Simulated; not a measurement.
# Ge2PbCdP4, r2SCAN: a self-consistent calculation at fixed positions

Program: an electronic-structure code (development build), plane waves with its own PAW datasets. The cell is a crystal's, with a point defect. It was generated, and needn't be a real material.

## Input

Lengths are in Å, energies in eV and positions fractional. Keys for the starting density, mixing and convergence are left out.

```yaml
crystal:
  lattice:
    - [0.055847, 5.819847, 0.010364]
    - [5.858881, 0.055847, -0.065662]
    - [3.018957, 2.928126, -5.5879]
  atoms:
    - { symbol: Ge, position: [0.51607, 0.517393, 0.999309] }
    - { symbol: Ge, position: [0.269005, 0.748627, 0.481369] }
    - { symbol: Pb, position: [0.959503, 0.985976, 0.040963] }
    - { symbol: Cd, position: [0.75594, 0.235728, 0.499073] }
    - { symbol: P, position: [0.36966, 0.416503, 0.745431] }
    - { symbol: P, position: [0.568679, 0.111707, 0.259988] }
    - { symbol: P, position: [0.882011, 0.860517, 0.74091] }
    - { symbol: P, position: [0.175574, 0.587204, 0.28259] }
kpoints:
  mp_grid: { grid: [4, 4, 3], shift: [0.5, 0.0, 0.0] }
magnetization:
  spin_polarized: false
scf:
  occupations: { method: fermi_dirac, width: 0.0586 }
  lower_state_search: "off"
hamiltonian:
  pseudopotentials: { kind: paw }
  xc: r2scan
basis:
  ecutwfc: 500
```

## Result

- Free energy: -31830.2368 eV per cell, -3978.7796 eV per atom (its zero depends on the PAW datasets)
- Energy extrapolated to zero smearing: -31830.2239 eV per cell
- Valence electrons: 82
- k-points at the start of the run: 24
- Spin: not polarised

Electrons near each atom are the smooth valence density's integral over a sphere (radii in Å: Ge 1.40, Pb 1.40, Cd 1.40, P 1.39). The spheres may overlap, only waves up to 11 Å⁻¹ are summed, and the values aren't ionic charges.

| Atom | Electrons |
|---|---|
| Ge 1 | 13.03 |
| Ge 2 | 13.29 |
| Pb 3 | 12.13 |
| Cd 4 | 18.79 |
| P 5 | 4.47 |
| P 6 | 4.76 |
| P 7 | 4.57 |
| P 8 | 4.65 |

Long-wave Fourier components of the smooth valence density, as its integral over the cell times exp(-iG·r), in electrons:

| h k l | d, Å | Re | Im |
|---|---|---|---|
| 0 0 1 | 5.559 | -7.82 | -4.24 |
| 0 1 1 | 5.230 | -2.23 | 3.75 |
| 1 0 0 | 5.164 | -3.55 | 7.26 |
| 1 0 1 | 5.147 | -3.11 | -1.72 |
| 0 1 0 | 5.135 | -0.69 | -2.31 |
| 1 1 1 | 4.168 | -6.62 | -1.95 |
| 1 -1 0 | 4.089 | -5.71 | 6.31 |
| 1 1 2 | 3.356 | 42.3 | -9.85 |
| 1 -1 -1 | 3.323 | 41.8 | -9.42 |
| 1 1 0 | 3.314 | 41.7 | 8.84 |
| 1 -1 1 | 3.265 | 42.8 | 5.31 |
| 0 1 2 | 3.164 | -3.26 | -7.34 |
| 1 0 -1 | 3.131 | -0.50 | -0.22 |
| 1 0 2 | 3.120 | 0.80 | 3.92 |

This state isn't known to be the ground state.
